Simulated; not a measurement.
# O3TiBa, r2SCAN: a self-consistent calculation at fixed positions

Program: an electronic-structure code (development build), plane waves with its own PAW datasets. The cell matches entry 1542189 of the Crystallography Open Database, at 0.997 times its volume per atom.

## Input

Lengths are in Å, energies in eV and positions fractional. Keys for the starting density, mixing and convergence are left out.

```yaml
crystal:
  lattice:
    - [4.07886291, 0.0, 0.0]
    - [0.0, 4.07886291, 0.0]
    - [0.0, 0.0, 4.07886291]
  atoms:
    - { symbol: O, position: [0.0, 0.0, 0.5] }
    - { symbol: O, position: [0.5, 0.0, 0.0] }
    - { symbol: O, position: [0.0, 0.5, 0.0] }
    - { symbol: Ti, position: [0.5, 0.5, 0.5] }
    - { symbol: Ba, position: [0.0, 0.0, 0.0] }
kpoints:
  mp_grid: { grid: [5, 5, 5], shift: [0.5, 0.5, 0.5] }
magnetization:
  spin_polarized: false
scf:
  occupations: { method: fermi_dirac }
  lower_state_search: "off"
hamiltonian:
  pseudopotentials: { kind: paw }
  xc: r2scan
basis:
  ecutwfc: 500
```

## Result

- Free energy: -10164.9321 eV per cell, -2032.9864 eV per atom (its zero depends on the PAW datasets)
- Energy extrapolated to zero smearing: -10164.7963 eV per cell
- Valence electrons: 40
- k-points at the start of the run: 10
- Spin: not polarised

Electrons near each atom are the smooth valence density's integral over a sphere (radii in Å: O 0.95, Ti 1.40, Ba 1.40). The spheres may overlap, only waves up to 11 Å⁻¹ are summed, and the values aren't ionic charges.

| Atom | Electrons |
|---|---|
| O 1 | 5.76 |
| O 2 | 5.76 |
| O 3 | 5.76 |
| Ti 4 | 10.30 |
| Ba 5 | 8.61 |

Long-wave Fourier components of the smooth valence density, as its integral over the cell times exp(-iG·r), in electrons:

| h k l | d, Å | Re | Im |
|---|---|---|---|
| 0 0 1 | 4.079 | 1.92 | 0.00 |
| 0 1 0 | 4.079 | 1.92 | 0.00 |
| 1 0 0 | 4.079 | 1.92 | 0.00 |
| 0 1 1 | 2.884 | 5.84 | 0.00 |
| 0 1 -1 | 2.884 | 5.84 | 0.00 |
| 1 0 1 | 2.884 | 5.84 | 0.00 |
| 1 0 -1 | 2.884 | 5.84 | 0.00 |
| 1 1 0 | 2.884 | 5.84 | 0.00 |
| 1 -1 0 | 2.884 | 5.84 | 0.00 |
| 1 1 1 | 2.355 | -15.1 | 0.00 |
| 1 1 -1 | 2.355 | -15.1 | 0.00 |
| 1 -1 1 | 2.355 | -15.1 | 0.00 |
| 1 -1 -1 | 2.355 | -15.1 | 0.00 |
| 0 0 2 | 2.039 | 15.6 | 0.00 |

This state isn't known to be the ground state.
